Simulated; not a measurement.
# Rh4Si4Sc4, a composed functional: a self-consistent calculation at fixed positions

Program: an electronic-structure code (development build), plane waves with its own PAW datasets. The cell is a known structure type with other elements put in, at an estimated volume. It was generated, and needn't be a real material.

## Input

Lengths are in Å, energies in eV and positions fractional. Keys for the starting density, mixing and convergence are left out.

```yaml
crystal:
  lattice:
    - [6.59660674, 0.0, 0.0]
    - [0.0, 3.8725059, 0.0]
    - [0.0, 0.0, 7.53498831]
  atoms:
    - { symbol: Rh, position: [0.1456, 0.25, 0.5617] }
    - { symbol: Rh, position: [0.3544, 0.75, 0.0617] }
    - { symbol: Rh, position: [0.6456, 0.25, 0.9383] }
    - { symbol: Rh, position: [0.8544, 0.75, 0.4383] }
    - { symbol: Si, position: [0.7693, 0.25, 0.6284] }
    - { symbol: Si, position: [0.7307, 0.75, 0.1284] }
    - { symbol: Si, position: [0.2693, 0.25, 0.8716] }
    - { symbol: Si, position: [0.2307, 0.75, 0.3716] }
    - { symbol: Sc, position: [0.0257, 0.25, 0.1735] }
    - { symbol: Sc, position: [0.4743, 0.75, 0.6735] }
    - { symbol: Sc, position: [0.5257, 0.25, 0.3265] }
    - { symbol: Sc, position: [0.9743, 0.75, 0.8265] }
kpoints:
  mp_grid: { grid: [3, 5, 3], shift: [0.5, 0.5, 0.0] }
magnetization:
  spin_polarized: false
scf:
  occupations: { method: fermi_dirac }
  lower_state_search: "off"
hamiltonian:
  pseudopotentials: { kind: paw }
  xc: { exchange: slater, correlation: lda }
basis:
  ecutwfc: 420
```

## Result

- Free energy: -35918.5937 eV per cell, -2993.2161 eV per atom (its zero depends on the PAW datasets)
- Energy extrapolated to zero smearing: -35918.4724 eV per cell
- Valence electrons: 128
- k-points at the start of the run: 12
- Spin: not polarised

Electrons near each atom are the smooth valence density's integral over a sphere (radii in Å: Rh 1.40, Si 1.40, Sc 1.40). The spheres may overlap, only waves up to 11 Å⁻¹ are summed, and the values aren't ionic charges.

| Atom | Electrons |
|---|---|
| Rh 1 | 16.44 |
| Rh 2 | 16.44 |
| Rh 3 | 16.44 |
| Rh 4 | 16.44 |
| Si 5 | 3.72 |
| Si 6 | 3.72 |
| Si 7 | 3.72 |
| Si 8 | 3.72 |
| Sc 9 | 9.66 |
| Sc 10 | 9.66 |
| Sc 11 | 9.66 |
| Sc 12 | 9.66 |

Long-wave Fourier components of the smooth valence density, as its integral over the cell times exp(-iG·r), in electrons:

| h k l | d, Å | Re | Im |
|---|---|---|---|
| 1 0 1 | 4.963 | -17.1 | 0.00 |
| 1 0 -1 | 4.963 | -17.1 | 0.00 |
| 0 0 2 | 3.768 | 18.4 | 0.00 |
| 0 1 1 | 3.444 | -2.57 | 0.00 |
| 0 1 -1 | 3.444 | 2.57 | 0.00 |
| 2 0 0 | 3.298 | 8.55 | 0.00 |
| 1 0 2 | 3.272 | -23.7 | 0.00 |
| 1 0 -2 | 3.272 | 23.7 | 0.00 |
| 1 1 1 | 3.053 | 26.9 | 0.00 |
| 1 1 -1 | 3.053 | 26.9 | 0.00 |
| 1 -1 1 | 3.053 | -26.9 | 0.00 |
| 1 -1 -1 | 3.053 | -26.9 | 0.00 |
| 2 0 1 | 3.022 | 7.81 | 0.00 |
| 2 0 -1 | 3.022 | -7.81 | 0.00 |

This state isn't known to be the ground state.
